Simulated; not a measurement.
# N4Be4Ca2, LDA: a self-consistent calculation at fixed positions

Program: an electronic-structure code (development build), plane waves with its own PAW datasets. The cell is a crystal's, with a point defect. It was generated, and needn't be a real material.

## Input

Lengths are in Å, energies in eV and positions fractional. Keys for the starting density, mixing and convergence are left out.

```yaml
crystal:
  lattice:
    - [-3.055998, 2.778449, 3.544164]
    - [2.787387, -2.791827, 3.337835]
    - [2.989332, 2.725161, -3.554979]
  atoms:
    - { symbol: "N", position: [0.338717, 0.843729, 0.178001] }
    - { symbol: "N", position: [0.840008, 0.649379, 0.509172] }
    - { symbol: "N", position: [0.654895, 0.132426, 0.822498] }
    - { symbol: Be, position: [0.178493, 0.334385, 0.505006] }
    - { symbol: Be, position: [0.882882, 0.392552, 0.268332] }
    - { symbol: "N", position: [0.394204, 0.125872, 0.524482] }
    - { symbol: Be, position: [0.101454, 0.592778, 0.716694] }
    - { symbol: Be, position: [0.625843, 0.88643, 0.498652] }
    - { symbol: Ca, position: [0.263318, 0.247581, 0.027395] }
    - { symbol: Ca, position: [0.760782, 0.756099, 0.025918] }
kpoints:
  mp_grid: { grid: [4, 4, 5], shift: [0.5, 0.5, 0.0] }
magnetization:
  spin_polarized: false
scf:
  occupations: { method: fermi_dirac }
  lower_state_search: "off"
hamiltonian:
  pseudopotentials: { kind: paw }
  xc: lda
basis:
  ecutwfc: 420
```

## Result

- Free energy: -5394.7606 eV per cell, -539.4761 eV per atom (its zero depends on the PAW datasets)
- Energy extrapolated to zero smearing: -5394.7323 eV per cell
- Valence electrons: 48
- k-points at the start of the run: 40
- Spin: not polarised

Electrons near each atom are the smooth valence density's integral over a sphere (radii in Å: N 1.02, Be 1.31, Ca 1.40). The spheres may overlap, only waves up to 11 Å⁻¹ are summed, and the values aren't ionic charges.

| Atom | Electrons |
|---|---|
| N 1 | 4.90 |
| N 2 | 5.05 |
| N 3 | 5.02 |
| Be 4 | 3.06 |
| Be 5 | 3.54 |
| N 6 | 4.94 |
| Be 7 | 3.75 |
| Be 8 | 3.86 |
| Ca 9 | 8.59 |
| Ca 10 | 8.59 |

Long-wave Fourier components of the smooth valence density, as the integral over the cell of the density times exp(-iG·r), in electrons:

| h k l | d, Å | Re | Im |
|---|---|---|---|
| 1 0 -1 | 4.591 | 3.34 | -0.36 |
| 0 1 -1 | 4.305 | -2.24 | -0.63 |
| 1 0 0 | 4.283 | -3.96 | 0.66 |
| 0 1 0 | 4.257 | 4.10 | 0.48 |
| 1 -1 0 | 4.028 | 5.33 | -6.08 |
| 0 0 1 | 3.933 | 6.66 | -1.49 |
| 1 1 -1 | 3.433 | 5.72 | 0.27 |
| 1 -1 -1 | 2.881 | 6.84 | 6.39 |
| 1 -1 1 | 2.751 | 6.52 | 2.98 |
| 2 0 -1 | 2.680 | -15.6 | -5.03 |
| 1 1 -2 | 2.661 | -13.4 | -3.19 |
| 0 2 -1 | 2.551 | -15.3 | 2.37 |
| 1 1 0 | 2.518 | -14.3 | 1.14 |
| 2 -1 -1 | 2.468 | -4.39 | -1.26 |

This state isn't known to be the ground state.
